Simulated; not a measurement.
# Si2La2Ru2, PBE: a self-consistent calculation at fixed positions

Program: an electronic-structure code (development build), plane waves with its own PAW datasets. The cell is strained, with displaced atoms. It was generated, and needn't be a real material.

## Input

Lengths are in Å, energies in eV and positions fractional. Keys for the starting density, mixing and convergence are left out.

```yaml
crystal:
  lattice:
    - [4.418737, 0.052235, -0.064334]
    - [0.052235, 4.329902, 0.098201]
    - [-0.108134, 0.16506, 7.143369]
  atoms:
    - { symbol: Si, position: [0.267485, 0.252306, 0.181969] }
    - { symbol: Si, position: [0.743531, 0.741321, 0.827872] }
    - { symbol: La, position: [0.230529, 0.249871, 0.689561] }
    - { symbol: La, position: [0.769492, 0.77174, 0.323413] }
    - { symbol: Ru, position: [0.770566, 0.266785, 0.002395] }
    - { symbol: Ru, position: [0.249195, 0.741921, 0.989323] }
kpoints:
  mp_grid: { grid: [4, 4, 3], shift: [0.5, 0.0, 0.0] }
magnetization:
  spin_polarized: false
scf:
  occupations: { method: fermi_dirac }
  lower_state_search: "off"
hamiltonian:
  pseudopotentials: { kind: paw }
  xc: pbe
basis:
  ecutwfc: 420
```

## Result

- Free energy: -25533.4197 eV per cell, -4255.5700 eV per atom (its zero depends on the PAW datasets)
- Energy extrapolated to zero smearing: -25533.3351 eV per cell
- Valence electrons: 62
- k-points at the start of the run: 24
- Spin: not polarised

Electrons near each atom are the smooth valence density's integral over a sphere (radii in Å: Si 1.40, La 1.40, Ru 1.40). The spheres may overlap, only waves up to 11 Å⁻¹ are summed, and the values aren't ionic charges.

| Atom | Electrons |
|---|---|
| Si 1 | 3.45 |
| Si 2 | 3.61 |
| La 3 | 8.26 |
| La 4 | 8.22 |
| Ru 5 | 15.24 |
| Ru 6 | 15.23 |

Long-wave Fourier components of the smooth valence density, as its integral over the cell times exp(-iG·r), in electrons:

| h k l | d, Å | Re | Im |
|---|---|---|---|
| 0 0 1 | 7.135 | 24.8 | 0.98 |
| 1 0 0 | 4.416 | 2.94 | -0.11 |
| 0 1 0 | 4.325 | -1.20 | -0.03 |
| 1 0 -1 | 3.808 | -6.94 | -0.51 |
| 0 1 1 | 3.777 | 3.68 | -1.03 |
| 1 0 1 | 3.705 | 8.58 | -0.24 |
| 0 1 -1 | 3.625 | -7.82 | 0.49 |
| 0 0 2 | 3.568 | 12.9 | 1.85 |
| 1 1 0 | 3.129 | 8.98 | -1.20 |
| 1 -1 0 | 3.052 | -9.19 | 1.10 |
| 1 1 1 | 2.878 | 21.9 | -1.62 |
| 1 -1 -1 | 2.863 | -20.2 | 0.82 |
| 1 1 -1 | 2.853 | 18.9 | -2.18 |
| 1 0 -2 | 2.818 | 5.71 | 0.45 |

This state isn't known to be the ground state.
